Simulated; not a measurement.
# Sr8F15, r2SCAN: a self-consistent calculation at fixed positions

Program: an electronic-structure code (development build), plane waves with its own PAW datasets. The cell is a crystal's, with a point defect. It was generated, and needn't be a real material.

## Input

Lengths are in Å, energies in eV and positions fractional. Keys for the starting density, mixing and convergence are left out.

```yaml
crystal:
  lattice:
    - [0.0, 5.88096059, 5.88096059]
    - [5.88096059, 0.0, 5.88096059]
    - [5.88096059, 5.88096059, 0.0]
  atoms:
    - { symbol: Sr, position: [0.002955778, 0.002955778, 0.002955778], spin: 0.25 }
    - { symbol: Sr, position: [0.002955778, 0.002955778, 0.491132667], spin: 0.25 }
    - { symbol: Sr, position: [0.002955778, 0.491132667, 0.002955778], spin: 0.25 }
    - { symbol: Sr, position: [0.0, 0.5, 0.5] }
    - { symbol: Sr, position: [0.491132667, 0.002955778, 0.002955778], spin: 0.25 }
    - { symbol: Sr, position: [0.5, 0.0, 0.5] }
    - { symbol: Sr, position: [0.5, 0.5, 0.0] }
    - { symbol: Sr, position: [0.5, 0.5, 0.5] }
    - { symbol: F, position: [0.125, 0.125, 0.125] }
    - { symbol: F, position: [0.125, 0.125, 0.625] }
    - { symbol: F, position: [0.125, 0.625, 0.125] }
    - { symbol: F, position: [0.125, 0.625, 0.625] }
    - { symbol: F, position: [0.625, 0.125, 0.125] }
    - { symbol: F, position: [0.625, 0.125, 0.625] }
    - { symbol: F, position: [0.625, 0.625, 0.125] }
    - { symbol: F, position: [0.625, 0.625, 0.625] }
    - { symbol: F, position: [0.375, 0.375, 0.375] }
    - { symbol: F, position: [0.375, 0.375, 0.875] }
    - { symbol: F, position: [0.375, 0.875, 0.375] }
    - { symbol: F, position: [0.375, 0.875, 0.875] }
    - { symbol: F, position: [0.875, 0.375, 0.375] }
    - { symbol: F, position: [0.875, 0.375, 0.875] }
    - { symbol: F, position: [0.875, 0.875, 0.375] }
kpoints:
  mp_grid: { grid: [3, 3, 3], shift: [0.0, 0.0, 0.0] }
magnetization:
  spin_polarized: true
scf:
  occupations: { method: fermi_dirac, width: 0.0121 }
hamiltonian:
  pseudopotentials: { kind: paw }
  xc: r2scan
basis:
  ecutwfc: 500
```

## Result

- Free energy: -40638.4775 eV per cell, -1766.8903 eV per atom (its zero depends on the PAW datasets)
- Energy extrapolated to zero smearing: -40638.4775 eV per cell
- Valence electrons: 185
- k-points at the start of the run: 4
- Spin: collinear
- Total spin moment of the cell: about 1.0 μB

Electrons near each atom are the smooth valence density's integral over a sphere (radii in Å: Sr 1.40, F 0.96). The spheres may overlap, only waves up to 11 Å⁻¹ are summed, and the values aren't ionic charges. The spin moments are the program's own, from other spheres that don't overlap.

| Atom | Electrons | Spin moment, μB |
|---|---|---|
| Sr 1 | 8.01 | 0.02 |
| Sr 2 | 8.01 | 0.02 |
| Sr 3 | 8.01 | 0.02 |
| Sr 4 | 8.01 | 0.00 |
| Sr 5 | 8.01 | 0.02 |
| Sr 6 | 8.01 | 0.00 |
| Sr 7 | 8.01 | 0.00 |
| Sr 8 | 8.01 | 0.00 |
| F 9 | 6.76 | 0.01 |
| F 10 | 6.74 | 0.01 |
| F 11 | 6.74 | 0.01 |
| F 12 | 6.74 | 0.01 |
| F 13 | 6.74 | 0.01 |
| F 14 | 6.74 | 0.01 |
| F 15 | 6.74 | 0.01 |
| F 16 | 6.74 | 0.00 |
| F 17 | 6.74 | 0.00 |
| F 18 | 6.74 | 0.00 |
| F 19 | 6.74 | 0.00 |
| F 20 | 6.74 | 0.00 |
| F 21 | 6.74 | 0.00 |
| F 22 | 6.74 | 0.00 |
| F 23 | 6.74 | 0.00 |

Long-wave Fourier components of the smooth valence density, as its integral over the cell times exp(-iG·r), in electrons:

| h k l | d, Å | Re | Im |
|---|---|---|---|
| 0 0 1 | 6.791 | -4.74 | -5.60 |
| 0 1 0 | 6.791 | -4.74 | -5.60 |
| 1 0 0 | 6.791 | -4.74 | -5.60 |
| 1 1 1 | 6.791 | 4.74 | -5.60 |
| 0 1 1 | 5.881 | 0.00 | -7.69 |
| 1 0 1 | 5.881 | 0.00 | -7.69 |
| 1 1 0 | 5.881 | 0.00 | -7.69 |
| 0 1 -1 | 4.159 | -6.15 | 0.00 |
| 1 0 -1 | 4.159 | -6.15 | 0.00 |
| 1 1 2 | 4.159 | 6.15 | 0.00 |
| 1 2 1 | 4.159 | 6.15 | 0.00 |
| 1 -1 0 | 4.159 | -6.15 | 0.00 |
| 2 1 1 | 4.159 | 6.15 | 0.00 |
| 0 1 2 | 3.546 | 4.12 | -4.39 |

This state isn't known to be the ground state.
